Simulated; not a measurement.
# SnYbPt, a composed functional: a self-consistent calculation at fixed positions

Program: an electronic-structure code (development build), plane waves with its own PAW datasets. The cell is a known structure type with other elements put in, at an estimated volume. It was generated, and needn't be a real material.

## Input

Lengths are in Å, energies in eV and positions fractional. Keys for the starting density, mixing and convergence are left out.

```yaml
crystal:
  lattice:
    - [0.0, 3.206741, 3.206741]
    - [3.206741, 0.0, 3.206741]
    - [3.206741, 3.206741, 0.0]
  atoms:
    - { symbol: Sn, position: [0.5, 0.5, 0.5] }
    - { symbol: Yb, position: [0.0, 0.0, 0.0] }
    - { symbol: Pt, position: [0.25, 0.25, 0.25] }
kpoints:
  mp_grid: { grid: [5, 5, 5], shift: [0.0, 0.0, 0.0] }
magnetization:
  spin_polarized: false
scf:
  occupations: { method: fermi_dirac }
  lower_state_search: "off"
hamiltonian:
  pseudopotentials: { kind: paw }
  xc: { exchange: { slater: 0.34, b88: 0.66 }, correlation: pbe }
basis:
  ecutwfc: 420
```

## Result

- Free energy: -32105.5169 eV per cell, -10701.8390 eV per atom (its zero depends on the PAW datasets)
- Energy extrapolated to zero smearing: -32105.4197 eV per cell
- Valence electrons: 56
- k-points at the start of the run: 10
- Spin: not polarised

Electrons near each atom are the smooth valence density's integral over a sphere (radii in Å: Sn 1.40, Yb 1.40, Pt 1.40). The spheres may overlap, only waves up to 11 Å⁻¹ are summed, and the values aren't ionic charges.

| Atom | Electrons |
|---|---|
| Sn 1 | 12.40 |
| Yb 2 | 22.24 |
| Pt 3 | 17.22 |

Long-wave Fourier components of the smooth valence density, as the integral over the cell of the density times exp(-iG·r), in electrons:

| h k l | d, Å | Re | Im |
|---|---|---|---|
| 0 0 1 | 3.703 | 8.76 | -12.8 |
| 0 1 0 | 3.703 | 8.76 | -12.8 |
| 1 0 0 | 3.703 | 8.76 | -12.8 |
| 1 1 1 | 3.703 | 8.76 | 12.8 |
| 0 1 1 | 3.207 | 14.1 | 0.00 |
| 1 0 1 | 3.207 | 14.1 | 0.00 |
| 1 1 0 | 3.207 | 14.1 | 0.00 |
| 0 1 -1 | 2.268 | 27.2 | 0.00 |
| 1 0 -1 | 2.268 | 27.2 | 0.00 |
| 1 1 2 | 2.268 | 27.2 | 0.00 |
| 1 2 1 | 2.268 | 27.2 | 0.00 |
| 1 -1 0 | 2.268 | 27.2 | 0.00 |
| 2 1 1 | 2.268 | 27.2 | 0.00 |
| 1 1 -1 | 1.934 | 6.46 | -5.88 |

This state isn't known to be the ground state.
